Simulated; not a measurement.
# SrOs2Tl2, PBE: a self-consistent calculation at fixed positions

Program: an electronic-structure code (development build), plane waves with its own PAW datasets. The cell is a known structure type with other elements put in, then strained and with its atoms displaced. It was generated, and needn't be a real material.

## Input

Lengths are in Å, energies in eV and positions fractional. Keys for the starting density, mixing and convergence are left out.

```yaml
crystal:
  lattice:
    - [2.192642, 3.801251, -0.018521]
    - [-2.395115, 3.918149, -0.001689]
    - [-0.027958, -0.019382, 7.615233]
  atoms:
    - { symbol: Sr, position: [0.946483, 0.023662, 0.004633] }
    - { symbol: Os, position: [0.372885, 0.320204, 0.615906] }
    - { symbol: Os, position: [0.755559, 0.664275, 0.34673] }
    - { symbol: Tl, position: [0.326154, 0.312454, 0.247353] }
    - { symbol: Tl, position: [0.665509, 0.689529, 0.77319] }
kpoints:
  mp_grid: { grid: [5, 5, 3], shift: [0.0, 0.0, 0.0] }
magnetization:
  spin_polarized: false
scf:
  occupations: { method: fermi_dirac }
  lower_state_search: "off"
hamiltonian:
  pseudopotentials: { kind: paw }
  xc: pbe
basis:
  ecutwfc: 420
```

## Result

- Free energy: -49194.3076 eV per cell, -9838.8615 eV per atom (its zero depends on the PAW datasets)
- Energy extrapolated to zero smearing: -49194.1876 eV per cell
- Valence electrons: 68
- k-points at the start of the run: 38
- Spin: not polarised

Electrons near each atom are the smooth valence density's integral over a sphere (radii in Å: Sr 1.40, Os 1.40, Tl 1.40). The spheres may overlap, only waves up to 11 Å⁻¹ are summed, and the values aren't ionic charges.

| Atom | Electrons |
|---|---|
| Sr 1 | 8.10 |
| Os 2 | 14.40 |
| Os 3 | 14.60 |
| Tl 4 | 11.69 |
| Tl 5 | 11.43 |

Long-wave Fourier components of the smooth valence density, as its integral over the cell times exp(-iG·r), in electrons:

| h k l | d, Å | Re | Im |
|---|---|---|---|
| 0 0 1 | 7.615 | -8.77 | -2.64 |
| 0 1 0 | 4.032 | -11.5 | -1.39 |
| 1 1 0 | 3.856 | -18.8 | 6.00 |
| 1 0 0 | 3.853 | -10.1 | 5.00 |
| 0 0 2 | 3.808 | -13.6 | 1.17 |
| 0 1 1 | 3.569 | 10.2 | 3.54 |
| 0 1 -1 | 3.558 | 12.5 | 0.70 |
| 1 0 -1 | 3.451 | 9.71 | 7.93 |
| 1 1 -1 | 3.448 | 10.4 | -9.34 |
| 1 1 1 | 3.433 | 13.9 | 1.00 |
| 1 0 1 | 3.426 | 9.14 | -3.26 |
| 0 1 2 | 2.774 | -6.12 | -5.03 |
| 0 1 -2 | 2.763 | 25.8 | -2.40 |
| 1 0 -2 | 2.721 | 23.9 | -6.68 |

This state isn't known to be the ground state.
